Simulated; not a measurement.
# Si2ThOs2, ωPBEh: a self-consistent calculation at fixed positions

Program: an electronic-structure code (development build), plane waves with its own PAW datasets. The cell is strained, with displaced atoms. It was generated, and needn't be a real material.

## Input

Lengths are in Å, energies in eV and positions fractional. Keys for the starting density, mixing and convergence are left out.

```yaml
crystal:
  lattice:
    - [0.012332, 4.184766, 0.036534]
    - [4.145581, 0.012332, -0.053229]
    - [2.141274, 2.055778, -4.888025]
  atoms:
    - { symbol: Si, position: [0.38597, 0.387565, 0.248095] }
    - { symbol: Si, position: [0.633315, 0.626064, 0.751134] }
    - { symbol: Th, position: [0.987108, 0.984927, 0.012183] }
    - { symbol: Os, position: [0.721443, 0.240877, 0.505786] }
    - { symbol: Os, position: [0.261059, 0.751627, 0.491395] }
kpoints:
  mp_grid: { grid: [3, 3, 2], shift: [0, 0, 0] }
magnetization:
  spin_polarized: false
scf:
  occupations: { method: fermi_dirac, width: 0.0648 }
hamiltonian:
  pseudopotentials: { kind: paw }
  xc: wpbeh
basis:
  ecutwfc: 420
```

## Result

The hybrid ran on the mesh above. Its free energy and density were then corrected to a 5×5×4 mesh, by adding the change that a PBE run showed between the two meshes.

- Free energy: -37249.8464 eV per cell, -7449.9693 eV per atom (its zero depends on the PAW datasets)
- Valence electrons: 52
- k-points at the start of the run: 10
- Spin: not polarised

Electrons near each atom are the smooth valence density's integral over a sphere (radii in Å: Si 1.40, Th 1.40, Os 1.40). The spheres may overlap, only waves up to 11 Å⁻¹ are summed, and the values aren't ionic charges.

| Atom | Electrons |
|---|---|
| Si 1 | 4.22 |
| Si 2 | 4.12 |
| Th 3 | 8.52 |
| Os 4 | 15.21 |
| Os 5 | 15.19 |

Long-wave Fourier components of the smooth valence density, as its integral over the cell times exp(-iG·r), in electrons:

| h k l | d, Å | Re | Im |
|---|---|---|---|
| 0 0 1 | 4.878 | -18.1 | -0.82 |
| 1 0 0 | 3.870 | 0.28 | 0.49 |
| 0 1 1 | 3.850 | 3.47 | 0.23 |
| 1 0 1 | 3.821 | 4.89 | 0.30 |
| 0 1 0 | 3.780 | 3.72 | 0.67 |
| 1 1 1 | 2.954 | -12.1 | -1.46 |
| 1 -1 0 | 2.935 | -12.1 | -0.66 |
| 0 1 2 | 2.591 | 2.71 | -0.23 |
| 1 0 -1 | 2.590 | 6.11 | 0.47 |
| 1 -1 -1 | 2.550 | 17.3 | 0.49 |
| 1 0 2 | 2.546 | 2.84 | -0.27 |
| 1 1 2 | 2.533 | 17.1 | 1.52 |
| 0 1 -1 | 2.527 | 2.02 | 0.36 |
| 1 1 0 | 2.520 | 16.9 | 1.58 |

This state isn't known to be the ground state.
